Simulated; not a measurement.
# OH2, PBE: a self-consistent calculation at fixed positions

Program: an electronic-structure code (development build), plane waves with its own PAW datasets. The system is an isolated atom, molecule or cluster in a periodic box.

## Input

Lengths are in Å, energies in eV and positions fractional. Keys for the starting density, mixing and convergence are left out.

```yaml
crystal:
  lattice:
    - [10.861461, 0.0, 0.0]
    - [0.0, 10.524674, 0.0]
    - [0.0, 0.0, 10.770347]
  atoms:
    - { symbol: O, position: [0.472962227, 0.467031231, 0.48944826] }
    - { symbol: H, position: [0.547450246, 0.501514919, 0.456378217] }
    - { symbol: H, position: [0.452549754, 0.532968769, 0.543621783] }
kpoints:
  mp_grid: { grid: [1, 1, 1], shift: [0.0, 0.0, 0.0] }
magnetization:
  spin_polarized: false
scf:
  occupations: { method: fermi_dirac, width: 0.0218 }
  lower_state_search: "off"
hamiltonian:
  pseudopotentials: { kind: paw }
  xc: pbe
basis:
  ecutwfc: 420
```

## Result

- Free energy: -599.1576 eV per cell, -199.7192 eV per atom (its zero depends on the PAW datasets)
- Energy extrapolated to zero smearing: -599.1576 eV per cell
- Valence electrons: 8
- k-points at the start of the run: 1
- Spin: not polarised

Electrons near each atom are the smooth valence density's integral over a sphere (radii in Å: O 0.95, H 0.66). The spheres may overlap, only waves up to 11 Å⁻¹ are summed, and the values aren't ionic charges.

| Atom | Electrons |
|---|---|
| O 1 | 6.00 |
| H 2 | 1.09 |
| H 3 | 1.15 |

Long-wave Fourier components of the smooth valence density, as its integral over the cell times exp(-iG·r), in electrons:

| h k l | d, Å | Re | Im |
|---|---|---|---|
| 1 0 0 | 10.861 | -7.62 | -1.09 |
| 0 0 1 | 10.770 | -7.69 | -0.43 |
| 0 1 0 | 10.525 | -7.59 | -1.18 |
| 1 0 1 | 7.648 | 7.32 | 1.45 |
| 1 0 -1 | 7.648 | 7.33 | 0.64 |
| 1 1 0 | 7.558 | 7.05 | 2.16 |
| 1 -1 0 | 7.558 | 7.41 | -0.10 |
| 0 1 1 | 7.527 | 7.20 | 1.55 |
| 0 1 -1 | 7.527 | 7.40 | 0.73 |
| 1 1 1 | 6.187 | -6.69 | -2.45 |
| 1 1 -1 | 6.187 | -6.88 | -1.72 |
| 1 -1 1 | 6.187 | -7.22 | -0.31 |
| 1 -1 -1 | 6.187 | -7.04 | 0.52 |
| 2 0 0 | 5.431 | 6.58 | 1.96 |

This state isn't known to be the ground state.
